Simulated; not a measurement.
# Sr6Sn4N4, PBE: a self-consistent calculation at fixed positions

Program: an electronic-structure code (development build), plane waves with its own PAW datasets. The cell is a known structure type with other elements put in, then strained and with its atoms displaced. It was generated, and needn't be a real material.

## Input

Lengths are in Å, energies in eV and positions fractional. Keys for the starting density, mixing and convergence are left out.

```yaml
crystal:
  lattice:
    - [9.172098, -0.034098, 0.014606]
    - [-0.014659, 3.860724, 0.033603]
    - [-3.722334, 0.091074, 8.690263]
  atoms:
    - { symbol: Sr, position: [0.301215, 0.223235, 0.93551] }
    - { symbol: Sr, position: [0.678622, 0.760241, 0.069628] }
    - { symbol: Sr, position: [0.492935, 0.289246, 0.633156] }
    - { symbol: Sr, position: [0.467415, 0.749885, 0.345632] }
    - { symbol: Sr, position: [0.11877, 0.26486, 0.372007] }
    - { symbol: Sr, position: [0.863748, 0.742553, 0.635487] }
    - { symbol: Sn, position: [0.761373, 0.238833, 0.342621] }
    - { symbol: Sn, position: [0.271397, 0.759498, 0.673588] }
    - { symbol: Sn, position: [0.915343, 0.229584, 0.938928] }
    - { symbol: Sn, position: [0.085515, 0.731119, 0.054272] }
    - { symbol: "N", position: [0.68656, 0.290445, 0.498032] }
    - { symbol: "N", position: [0.270413, 0.777568, 0.466318] }
    - { symbol: "N", position: [0.586861, 0.303556, 0.189649] }
    - { symbol: "N", position: [0.440632, 0.723993, 0.816039] }
kpoints:
  mp_grid: { grid: [2, 5, 2], shift: [0.5, 0.5, 0.0] }
magnetization:
  spin_polarized: false
scf:
  occupations: { method: gaussian, width: 0.016 }
  lower_state_search: "off"
hamiltonian:
  pseudopotentials: { kind: paw }
  xc: pbe
basis:
  ecutwfc: 420
```

## Result

- Free energy: -46895.5733 eV per cell, -3349.6838 eV per atom (its zero depends on the PAW datasets)
- Energy extrapolated to zero smearing: -46895.5733 eV per cell
- Valence electrons: 136
- k-points at the start of the run: 10
- Spin: not polarised

Electrons near each atom are the smooth valence density's integral over a sphere (radii in Å: Sr 1.40, Sn 1.40, N 1.02). The spheres may overlap, only waves up to 11 Å⁻¹ are summed, and the values aren't ionic charges.

| Atom | Electrons |
|---|---|
| Sr 1 | 8.13 |
| Sr 2 | 8.20 |
| Sr 3 | 8.22 |
| Sr 4 | 8.16 |
| Sr 5 | 8.27 |
| Sr 6 | 8.17 |
| Sn 7 | 13.57 |
| Sn 8 | 13.74 |
| Sn 9 | 12.66 |
| Sn 10 | 12.68 |
| N 11 | 4.97 |
| N 12 | 4.95 |
| N 13 | 5.12 |
| N 14 | 5.28 |

Long-wave Fourier components of the smooth valence density, as its integral over the cell times exp(-iG·r), in electrons:

| h k l | d, Å | Re | Im |
|---|---|---|---|
| 0 0 1 | 8.695 | -1.41 | -0.68 |
| 1 0 0 | 8.437 | -1.43 | -1.48 |
| 1 0 -1 | 7.766 | 0.02 | 0.88 |
| 1 0 1 | 5.132 | 29.6 | -1.27 |
| 1 0 -2 | 4.685 | 18.1 | -3.14 |
| 2 0 -1 | 4.563 | 39.1 | -3.62 |
| 0 0 2 | 4.348 | 12.5 | 3.23 |
| 2 0 0 | 4.218 | -9.46 | 3.01 |
| 2 0 -2 | 3.883 | 9.93 | -4.25 |
| 0 1 0 | 3.860 | -1.95 | 0.47 |
| 0 1 1 | 3.551 | -8.99 | 2.55 |
| 1 1 0 | 3.510 | 24.0 | -3.59 |
| 1 -1 0 | 3.510 | -19.0 | 1.40 |
| 0 1 -1 | 3.505 | 12.1 | 1.21 |

This state isn't known to be the ground state.
